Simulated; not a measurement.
# SrCl2, r2SCANh: a self-consistent calculation at fixed positions

Program: an electronic-structure code (development build), plane waves with its own PAW datasets. The cell matches entry 1010899 of the Crystallography Open Database, at 1.037 times its volume per atom.

## Input

Lengths are in Å, energies in eV and positions fractional. Keys for the starting density, mixing and convergence are left out.

```yaml
crystal:
  lattice:
    - [0.0, 3.542357, 3.542357]
    - [3.542357, 0.0, 3.542357]
    - [3.542357, 3.542357, 0.0]
  atoms:
    - { symbol: Sr, position: [0.0, 0.0, 0.0] }
    - { symbol: Cl, position: [0.25, 0.25, 0.25] }
    - { symbol: Cl, position: [0.75, 0.75, 0.75] }
kpoints:
  mp_grid: { grid: [3, 3, 3], shift: [0, 0, 0] }
magnetization:
  spin_polarized: false
scf:
  occupations: { method: cold, width: 0.0443 }
hamiltonian:
  pseudopotentials: { kind: paw }
  xc: r2scanh
basis:
  ecutwfc: 500
```

## Result

The hybrid ran on the mesh above. Its free energy and density were then corrected to a 5×5×5 mesh, by adding the change that an r2SCAN run showed between the two meshes.

- Free energy: -5730.5019 eV per cell, -1910.1673 eV per atom (its zero depends on the PAW datasets)
- Valence electrons: 24
- k-points at the start of the run: 4
- Spin: not polarised

Electrons near each atom are the smooth valence density's integral over a sphere (radii in Å: Sr 1.40, Cl 1.28). The spheres may overlap, only waves up to 11 Å⁻¹ are summed, and the values aren't ionic charges.

| Atom | Electrons |
|---|---|
| Sr 1 | 7.92 |
| Cl 2 | 6.27 |
| Cl 3 | 6.27 |

Long-wave Fourier components of the smooth valence density, as its integral over the cell times exp(-iG·r), in electrons:

| h k l | d, Å | Re | Im |
|---|---|---|---|
| 0 0 1 | 4.090 | 6.15 | 0.00 |
| 0 1 0 | 4.090 | 6.15 | 0.00 |
| 1 0 0 | 4.090 | 6.15 | 0.00 |
| 1 1 1 | 4.090 | 6.15 | 0.00 |
| 0 1 1 | 3.542 | -3.28 | 0.00 |
| 1 0 1 | 3.542 | -3.28 | 0.00 |
| 1 1 0 | 3.542 | -3.28 | 0.00 |
| 0 1 -1 | 2.505 | 8.81 | 0.00 |
| 1 0 -1 | 2.505 | 8.81 | 0.00 |
| 1 1 2 | 2.505 | 8.81 | 0.00 |
| 1 2 1 | 2.505 | 8.81 | 0.00 |
| 1 -1 0 | 2.505 | 8.81 | 0.00 |
| 2 1 1 | 2.505 | 8.81 | 0.00 |
| 0 1 2 | 2.136 | 2.71 | 0.00 |

This state isn't known to be the ground state.
